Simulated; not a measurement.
# CY2, B3LYP5: a self-consistent calculation at fixed positions

Program: an electronic-structure code (development build), plane waves with its own PAW datasets. The system is an isolated atom, molecule or cluster in a periodic box.

## Input

Lengths are in Å, energies in eV and positions fractional. Keys for the starting density, mixing and convergence are left out.

```yaml
crystal:
  lattice:
    - [8.929764, 0.0, 0.0]
    - [0.0, 8.944813, 0.0]
    - [0.0, 0.0, 9.832803]
  atoms:
    - { symbol: C, position: [0.574504943, 0.39259906, 0.61050465] }
    - { symbol: "Y", position: [0.606739331, 0.446176777, 0.35714385] }
    - { symbol: "Y", position: [0.393260669, 0.60740094, 0.64285615] }
kpoints:
  mp_grid: { grid: [1, 1, 1], shift: [0, 0, 0] }
magnetization:
  spin_polarized: false
scf:
  occupations: { method: fermi_dirac }
hamiltonian:
  pseudopotentials: { kind: paw }
  xc: b3lyp5
basis:
  ecutwfc: 420
```

## Result

- Free energy: -7955.3249 eV per cell, -2651.7750 eV per atom (its zero depends on the PAW datasets)
- Valence electrons: 26
- k-points at the start of the run: 1
- Spin: not polarised

Electrons near each atom are the smooth valence density's integral over a sphere (radii in Å: C 1.06, Y 1.40). The spheres may overlap, only waves up to 11 Å⁻¹ are summed, and the values aren't ionic charges.

| Atom | Electrons |
|---|---|
| C 1 | 3.18 |
| Y 2 | 8.67 |
| Y 3 | 8.68 |

Long-wave Fourier components of the smooth valence density, as its integral over the cell times exp(-iG·r), in electrons:

| h k l | d, Å | Re | Im |
|---|---|---|---|
| 0 0 1 | 9.833 | -15.6 | 2.74 |
| 0 1 0 | 8.945 | -19.8 | 0.16 |
| 1 0 0 | 8.930 | -18.8 | 1.90 |
| 0 1 1 | 6.617 | 7.20 | -0.61 |
| 0 1 -1 | 6.617 | 16.7 | 1.17 |
| 1 0 1 | 6.611 | 18.6 | -3.60 |
| 1 0 -1 | 6.611 | 4.33 | 0.88 |
| 1 1 0 | 6.320 | 20.7 | -2.08 |
| 1 -1 0 | 6.320 | 8.38 | -2.46 |
| 1 1 1 | 5.316 | -15.1 | 3.72 |
| 1 1 -1 | 5.316 | -10.1 | -1.54 |
| 1 -1 1 | 5.316 | -14.1 | 0.98 |
| 1 -1 -1 | 5.316 | 3.80 | 2.82 |
| 0 0 2 | 4.916 | -2.43 | -3.49 |

This state isn't known to be the ground state.
